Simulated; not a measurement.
# PdZn, PBE: a self-consistent calculation at fixed positions

Program: an electronic-structure code (development build), plane waves with its own PAW datasets. The cell is a known structure type with other elements put in, then strained and with its atoms displaced. It was generated, and needn't be a real material.

## Input

Lengths are in Å, energies in eV and positions fractional. Keys for the starting density, mixing and convergence are left out.

```yaml
crystal:
  lattice:
    - [3.239371, 0.03756, 0.012135]
    - [0.03756, 3.171466, 0.073509]
    - [0.012135, 0.073509, 3.044783]
  atoms:
    - { symbol: Pd, position: [0.029237, 0.965613, 0.001576] }
    - { symbol: Zn, position: [0.450625, 0.458687, 0.565861] }
kpoints:
  mp_grid: { grid: [6, 6, 6], shift: [0.5, 0.0, 0.5] }
magnetization:
  spin_polarized: false
scf:
  occupations: { method: fermi_dirac, width: 0.0207 }
  lower_state_search: "off"
hamiltonian:
  pseudopotentials: { kind: paw }
  xc: pbe
basis:
  ecutwfc: 420
```

## Result

- Free energy: -10292.7112 eV per cell, -5146.3556 eV per atom (its zero depends on the PAW datasets)
- Energy extrapolated to zero smearing: -10292.7108 eV per cell
- Valence electrons: 30
- k-points at the start of the run: 108
- Spin: not polarised

Electrons near each atom are the smooth valence density's integral over a sphere (radii in Å: Pd 1.40, Zn 1.40). The spheres may overlap, only waves up to 11 Å⁻¹ are summed, and the values aren't ionic charges.

| Atom | Electrons |
|---|---|
| Pd 1 | 17.28 |
| Zn 2 | 11.36 |

Long-wave Fourier components of the smooth valence density, as its integral over the cell times exp(-iG·r), in electrons:

| h k l | d, Å | Re | Im |
|---|---|---|---|
| 1 0 0 | 3.239 | 3.79 | -4.97 |
| 0 1 0 | 3.168 | 3.48 | 0.37 |
| 0 0 1 | 3.042 | 4.02 | 3.33 |
| 1 1 0 | 2.291 | 14.8 | 4.10 |
| 0 1 1 | 2.248 | 15.4 | 0.70 |
| 1 -1 0 | 2.239 | 14.9 | -3.00 |
| 1 0 1 | 2.225 | 15.3 | -2.37 |
| 1 0 -1 | 2.210 | 13.5 | 3.09 |
| 0 1 -1 | 2.144 | 13.2 | 6.03 |
| 1 1 1 | 1.866 | 0.68 | -0.79 |
| 1 -1 -1 | 1.828 | 0.64 | -5.09 |
| 1 1 -1 | 1.797 | 2.98 | -4.58 |
| 1 -1 1 | 1.779 | 0.20 | -0.38 |
| 2 0 0 | 1.619 | 9.02 | 1.25 |

This state isn't known to be the ground state.
